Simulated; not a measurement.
# GaI3Mn, a composed functional: a self-consistent calculation at fixed positions

Program: an electronic-structure code (development build), plane waves with its own PAW datasets. The cell is a known structure type with other elements put in, then strained and with its atoms displaced. It was generated, and needn't be a real material.

## Input

Lengths are in Å, energies in eV and positions fractional. Keys for the starting density, mixing and convergence are left out.

```yaml
crystal:
  lattice:
    - [6.033189, -0.021092, 0.038451]
    - [-0.021092, 6.147205, -0.02271]
    - [0.038451, -0.02271, 6.064234]
  atoms:
    - { symbol: Ga, position: [0.476091, 0.481668, 0.491637] }
    - { symbol: I, position: [0.93984, 0.517977, 0.503618] }
    - { symbol: I, position: [0.498294, 0.016201, 0.492179] }
    - { symbol: I, position: [0.465753, 0.468696, 0.971242] }
    - { symbol: Mn, position: [0.021103, 0.008983, 0.006776] }
kpoints:
  mp_grid: { grid: [3, 3, 3], shift: [0.5, 0.5, 0.5] }
magnetization:
  spin_polarized: false
scf:
  occupations: { method: fermi_dirac, width: 0.0598 }
  lower_state_search: "off"
hamiltonian:
  pseudopotentials: { kind: paw }
  xc: { exchange: b88, correlation: pbe }
basis:
  ecutwfc: 420
```

## Result

- Free energy: -30296.9556 eV per cell, -6059.3911 eV per atom (its zero depends on the PAW datasets)
- Energy extrapolated to zero smearing: -30296.7533 eV per cell
- Valence electrons: 79
- k-points at the start of the run: 14
- Spin: not polarised

Electrons near each atom are the smooth valence density's integral over a sphere (radii in Å: Ga 1.40, I 1.40, Mn 1.40). The spheres may overlap, only waves up to 11 Å⁻¹ are summed, and the values aren't ionic charges.

| Atom | Electrons |
|---|---|
| Ga 1 | 11.62 |
| I 2 | 15.05 |
| I 3 | 15.05 |
| I 4 | 15.04 |
| Mn 5 | 13.56 |

Long-wave Fourier components of the smooth valence density, as its integral over the cell times exp(-iG·r), in electrons:

| h k l | d, Å | Re | Im |
|---|---|---|---|
| 0 1 0 | 6.147 | -12.7 | -4.82 |
| 0 0 1 | 6.064 | -13.3 | 1.08 |
| 1 0 0 | 6.033 | -13.7 | -1.38 |
| 0 1 -1 | 4.333 | 9.67 | 1.06 |
| 1 -1 0 | 4.320 | 11.2 | -7.90 |
| 1 0 1 | 4.304 | 11.0 | -8.75 |
| 0 1 1 | 4.301 | 10.2 | -5.29 |
| 1 1 0 | 4.291 | 8.44 | 3.40 |
| 1 0 -1 | 4.250 | 10.5 | -6.04 |
| 1 -1 1 | 3.543 | 34.3 | 7.15 |
| 1 1 1 | 3.509 | 33.6 | 3.01 |
| 1 1 -1 | 3.496 | 34.9 | 0.54 |
| 1 -1 -1 | 3.495 | 34.0 | 4.28 |
| 0 2 0 | 3.074 | 49.0 | 0.41 |

This state isn't known to be the ground state.
